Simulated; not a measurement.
# Ta4Bi8, r2SCAN: a self-consistent calculation at fixed positions

Program: an electronic-structure code (development build), plane waves with its own PAW datasets. The cell is disordered. It was generated, and needn't be a real material.

## Input

Lengths are in Å, energies in eV and positions fractional. Keys for the starting density, mixing and convergence are left out.

```yaml
crystal:
  lattice:
    - [8.041842, -0.369514, 0.552223]
    - [1.027521, 6.278546, -0.335127]
    - [-0.4715, -0.007647, 6.194807]
  atoms:
    - { symbol: Ta, position: [0.455978, 0.787157, 0.970649] }
    - { symbol: Ta, position: [0.52058, 0.097373, 0.63967] }
    - { symbol: Ta, position: [0.265819, 0.103487, 0.311233] }
    - { symbol: Ta, position: [0.156777, 0.572426, 0.168193] }
    - { symbol: Bi, position: [0.484283, 0.338985, 0.042937] }
    - { symbol: Bi, position: [0.008485, 0.403256, 0.544177] }
    - { symbol: Bi, position: [0.192318, 0.180647, 0.859437] }
    - { symbol: Bi, position: [0.714795, 0.315379, 0.357302] }
    - { symbol: Bi, position: [0.130616, 0.75829, 0.733119] }
    - { symbol: Bi, position: [0.941104, 0.982172, 0.18193] }
    - { symbol: Bi, position: [0.862836, 0.09006, 0.757485] }
    - { symbol: Bi, position: [0.747979, 0.746706, 0.435159] }
kpoints:
  mp_grid: { grid: [3, 3, 3], shift: [0.0, 0.0, 0.5] }
magnetization:
  spin_polarized: false
scf:
  occupations: { method: methfessel_paxton, width: 0.2839 }
  lower_state_search: "off"
hamiltonian:
  pseudopotentials: { kind: paw }
  xc: r2scan
basis:
  ecutwfc: 500
```

## Result

- Free energy: -139047.5342 eV per cell, -11587.2945 eV per atom (its zero depends on the PAW datasets)
- Energy extrapolated to zero smearing: -139047.5336 eV per cell
- Valence electrons: 172
- k-points at the start of the run: 14
- Spin: not polarised

Electrons near each atom are the smooth valence density's integral over a sphere (radii in Å: Ta 1.40, Bi 1.40). The spheres may overlap, only waves up to 11 Å⁻¹ are summed, and the values aren't ionic charges.

| Atom | Electrons |
|---|---|
| Ta 1 | 10.87 |
| Ta 2 | 11.17 |
| Ta 3 | 11.05 |
| Ta 4 | 10.97 |
| Bi 5 | 13.16 |
| Bi 6 | 13.26 |
| Bi 7 | 13.20 |
| Bi 8 | 13.24 |
| Bi 9 | 13.07 |
| Bi 10 | 13.16 |
| Bi 11 | 13.17 |
| Bi 12 | 13.03 |

Long-wave Fourier components of the smooth valence density, as its integral over the cell times exp(-iG·r), in electrons:

| h k l | d, Å | Re | Im |
|---|---|---|---|
| 1 0 0 | 8.018 | 14.7 | -5.84 |
| 0 1 0 | 6.317 | 17.3 | -18.6 |
| 0 0 1 | 6.199 | -2.00 | -0.58 |
| 1 1 0 | 5.256 | 2.28 | 9.21 |
| 1 0 1 | 4.904 | -5.54 | -21.9 |
| 1 0 -1 | 4.904 | -21.8 | -29.5 |
| 1 -1 0 | 4.713 | -0.51 | -3.08 |
| 0 1 -1 | 4.577 | 3.91 | -10.3 |
| 0 1 1 | 4.287 | 4.34 | 14.7 |
| 1 1 -1 | 4.121 | 19.9 | 8.92 |
| 2 0 0 | 4.009 | 2.20 | -7.39 |
| 1 1 1 | 3.905 | 21.7 | 4.55 |
| 1 -1 1 | 3.843 | 6.31 | -5.92 |
| 1 -1 -1 | 3.666 | 24.3 | 17.9 |

This state isn't known to be the ground state.
